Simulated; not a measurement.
# BiRbNaF6, PBE: a self-consistent calculation at fixed positions

Program: an electronic-structure code (development build), plane waves with its own PAW datasets. The cell is a crystal's, with a point defect. It was generated, and needn't be a real material.

## Input

Lengths are in Å, energies in eV and positions fractional. Keys for the starting density, mixing and convergence are left out.

```yaml
crystal:
  lattice:
    - [0.06914, 4.597245, 4.464089]
    - [4.511924, 0.007931, 4.525298]
    - [4.434003, 4.580533, 0.085852]
  atoms:
    - { symbol: Bi, position: [0.981028, 0.015962, 0.996779] }
    - { symbol: Rb, position: [0.26024, 0.245048, 0.243021] }
    - { symbol: Na, position: [0.499345, 0.50728, 0.507542] }
    - { symbol: F, position: [0.75799, 0.24905, 0.235499] }
    - { symbol: F, position: [0.258302, 0.737717, 0.261026] }
    - { symbol: F, position: [0.249424, 0.743311, 0.776218] }
    - { symbol: F, position: [0.759735, 0.259848, 0.738591] }
    - { symbol: F, position: [0.224714, 0.241832, 0.764643] }
    - { symbol: F, position: [0.736083, 0.771933, 0.258313] }
kpoints:
  mp_grid: { grid: [4, 4, 4], shift: [0.5, 0.5, 0.0] }
magnetization:
  spin_polarized: false
scf:
  occupations: { method: methfessel_paxton, width: 0.0655 }
  lower_state_search: "off"
hamiltonian:
  pseudopotentials: { kind: paw }
  xc: pbe
basis:
  ecutwfc: 420
```

## Result

- Free energy: -22005.1022 eV per cell, -2445.0114 eV per atom (its zero depends on the PAW datasets)
- Energy extrapolated to zero smearing: -22005.1016 eV per cell
- Valence electrons: 75
- k-points at the start of the run: 32
- Spin: not polarised

Electrons near each atom are the smooth valence density's integral over a sphere (radii in Å: Bi 1.40, Rb 1.40, Na 1.40, F 0.96). The spheres may overlap, only waves up to 11 Å⁻¹ are summed, and the values aren't ionic charges.

| Atom | Electrons |
|---|---|
| Bi 1 | 12.70 |
| Rb 2 | 7.44 |
| Na 3 | 8.41 |
| F 4 | 6.68 |
| F 5 | 6.61 |
| F 6 | 6.65 |
| F 7 | 6.66 |
| F 8 | 6.68 |
| F 9 | 6.66 |

Long-wave Fourier components of the smooth valence density, as its integral over the cell times exp(-iG·r), in electrons:

| h k l | d, Å | Re | Im |
|---|---|---|---|
| 1 1 1 | 5.249 | 6.11 | 7.64 |
| 0 1 0 | 5.237 | 3.79 | -7.29 |
| 1 0 0 | 5.139 | 3.85 | -5.20 |
| 0 0 1 | 5.114 | 4.76 | -6.01 |
| 1 0 1 | 4.585 | 24.6 | 1.88 |
| 1 1 0 | 4.450 | 24.8 | -1.54 |
| 0 1 1 | 4.437 | 24.6 | -3.17 |
| 2 1 1 | 3.202 | 8.31 | -0.46 |
| 1 2 1 | 3.195 | 8.38 | -1.14 |
| 1 -1 0 | 3.192 | 7.82 | 4.86 |
| 1 1 2 | 3.185 | 8.33 | 0.43 |
| 0 1 -1 | 3.184 | 8.14 | -0.74 |
| 1 0 -1 | 3.091 | 8.17 | -2.30 |
| 2 1 2 | 2.760 | 4.51 | -1.78 |

This state isn't known to be the ground state.
